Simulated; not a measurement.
# S4SnHgZn2, a composed functional: a self-consistent calculation at fixed positions

Program: an electronic-structure code (development build), plane waves with its own PAW datasets. The cell is a known structure type with other elements put in, then strained and with its atoms displaced. It was generated, and needn't be a real material.

## Input

Lengths are in Å, energies in eV and positions fractional. Keys for the starting density, mixing and convergence are left out.

```yaml
crystal:
  lattice:
    - [0.10681, 5.55662, 0.029549]
    - [5.701389, 0.10681, -0.118634]
    - [3.01806, 2.80333, -5.50147]
  atoms:
    - { symbol: S, position: [0.398122, 0.384229, 0.744219] }
    - { symbol: S, position: [0.591817, 0.121291, 0.277959] }
    - { symbol: S, position: [0.879857, 0.867838, 0.733933] }
    - { symbol: S, position: [0.144854, 0.609502, 0.273922] }
    - { symbol: Sn, position: [0.489253, 0.514151, 0.985861] }
    - { symbol: Hg, position: [0.006329, 0.991475, 0.996891] }
    - { symbol: Zn, position: [0.72511, 0.285354, 0.488793] }
    - { symbol: Zn, position: [0.256023, 0.767264, 0.493164] }
kpoints:
  mp_grid: { grid: [2, 2, 2], shift: [0, 0, 0] }
magnetization:
  spin_polarized: false
scf:
  occupations: { method: methfessel_paxton, width: 0.2402 }
hamiltonian:
  pseudopotentials: { kind: paw }
  xc:
    exchange: pbe
    correlation: pbe
    exx: { coeff: 0.303, omega: 0.264 }
basis:
  ecutwfc: 420
```

## Result

The hybrid ran on the mesh above. Its free energy and density were then corrected to a 4×4×4 mesh, by adding the change that a PBE run showed between the two meshes.

- Free energy: -30096.5912 eV per cell, -3762.0739 eV per atom (its zero depends on the PAW datasets)
- Valence electrons: 82
- k-points at the start of the run: 8
- Spin: not polarised

Electrons near each atom are the smooth valence density's integral over a sphere (radii in Å: S 1.32, Sn 1.40, Hg 1.40, Zn 1.40). The spheres may overlap, only waves up to 11 Å⁻¹ are summed, and the values aren't ionic charges.

| Atom | Electrons |
|---|---|
| S 1 | 5.59 |
| S 2 | 5.48 |
| S 3 | 5.47 |
| S 4 | 5.52 |
| Sn 5 | 12.54 |
| Hg 6 | 18.64 |
| Zn 7 | 11.29 |
| Zn 8 | 11.45 |

Long-wave Fourier components of the smooth valence density, as its integral over the cell times exp(-iG·r), in electrons:

| h k l | d, Å | Re | Im |
|---|---|---|---|
| 0 0 1 | 5.453 | 5.27 | 0.32 |
| 0 1 1 | 5.137 | 5.60 | 0.91 |
| 1 0 0 | 4.972 | 2.21 | -2.27 |
| 0 1 0 | 4.963 | 3.87 | 2.17 |
| 1 0 1 | 4.926 | 6.44 | -1.26 |
| 1 1 1 | 4.054 | 6.15 | 1.86 |
| 1 -1 0 | 3.902 | 6.46 | -4.50 |
| 1 1 2 | 3.287 | 38.5 | -9.78 |
| 1 -1 -1 | 3.230 | 38.7 | -9.61 |
| 1 1 0 | 3.221 | 39.1 | 10.0 |
| 0 1 2 | 3.124 | 4.78 | 0.27 |
| 1 -1 1 | 3.119 | 38.3 | 17.0 |
| 1 0 -1 | 3.058 | 6.77 | -1.01 |
| 1 0 2 | 3.025 | 3.74 | -2.46 |

This state isn't known to be the ground state.
